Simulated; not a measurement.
# Sn2Nb6, PBE: a self-consistent calculation at fixed positions

Program: an electronic-structure code (development build), plane waves with its own PAW datasets. The cell is strained, with displaced atoms. It was generated, and needn't be a real material.

## Input

Lengths are in Å, energies in eV and positions fractional. Keys for the starting density, mixing and convergence are left out.

```yaml
crystal:
  lattice:
    - [5.381765, -0.066693, -0.000215]
    - [-0.066693, 5.191279, -0.052021]
    - [-0.000215, -0.052021, 5.247125]
  atoms:
    - { symbol: Sn, position: [0.01187, 0.02676, 0.083444] }
    - { symbol: Sn, position: [0.550921, 0.510388, 0.487848] }
    - { symbol: Nb, position: [0.227858, 0.978299, 0.505828] }
    - { symbol: Nb, position: [0.5465, 0.77684, 0.007371] }
    - { symbol: Nb, position: [0.691336, 0.968927, 0.498405] }
    - { symbol: Nb, position: [0.524403, 0.267824, 0.01135] }
    - { symbol: Nb, position: [0.012428, 0.461199, 0.765496] }
    - { symbol: Nb, position: [0.989564, 0.476967, 0.243389] }
kpoints:
  mp_grid: { grid: [4, 4, 4], shift: [0.0, 0.0, 0.0] }
magnetization:
  spin_polarized: false
scf:
  occupations: { method: gaussian, width: 0.1139 }
  lower_state_search: "off"
hamiltonian:
  pseudopotentials: { kind: paw }
  xc: pbe
basis:
  ecutwfc: 420
```

## Result

- Free energy: -39359.7121 eV per cell, -4919.9640 eV per atom (its zero depends on the PAW datasets)
- Energy extrapolated to zero smearing: -39359.6873 eV per cell
- Valence electrons: 106
- k-points at the start of the run: 36
- Spin: not polarised

Electrons near each atom are the smooth valence density's integral over a sphere (radii in Å: Sn 1.40, Nb 1.40). The spheres may overlap, only waves up to 11 Å⁻¹ are summed, and the values aren't ionic charges.

| Atom | Electrons |
|---|---|
| Sn 1 | 12.82 |
| Sn 2 | 12.75 |
| Nb 3 | 11.52 |
| Nb 4 | 11.56 |
| Nb 5 | 11.70 |
| Nb 6 | 11.54 |
| Nb 7 | 11.45 |
| Nb 8 | 11.71 |

Long-wave Fourier components of the smooth valence density, as its integral over the cell times exp(-iG·r), in electrons:

| h k l | d, Å | Re | Im |
|---|---|---|---|
| 1 0 0 | 5.380 | -1.26 | 6.69 |
| 0 0 1 | 5.246 | -0.12 | -7.63 |
| 0 1 0 | 5.189 | 0.59 | -1.83 |
| 1 -1 0 | 3.783 | 1.76 | 1.67 |
| 1 0 -1 | 3.757 | 2.51 | 3.66 |
| 1 0 1 | 3.755 | 5.88 | -2.68 |
| 0 1 -1 | 3.727 | 0.72 | -1.54 |
| 1 1 0 | 3.689 | -1.99 | -9.50 |
| 0 1 1 | 3.653 | 0.39 | -8.63 |
| 1 -1 1 | 3.089 | -1.33 | -1.35 |
| 1 -1 -1 | 3.048 | 1.20 | 7.45 |
| 1 1 -1 | 3.038 | 0.04 | 6.98 |
| 1 1 1 | 2.997 | -2.11 | -2.03 |
| 2 0 0 | 2.690 | 25.6 | -16.4 |

This state isn't known to be the ground state.
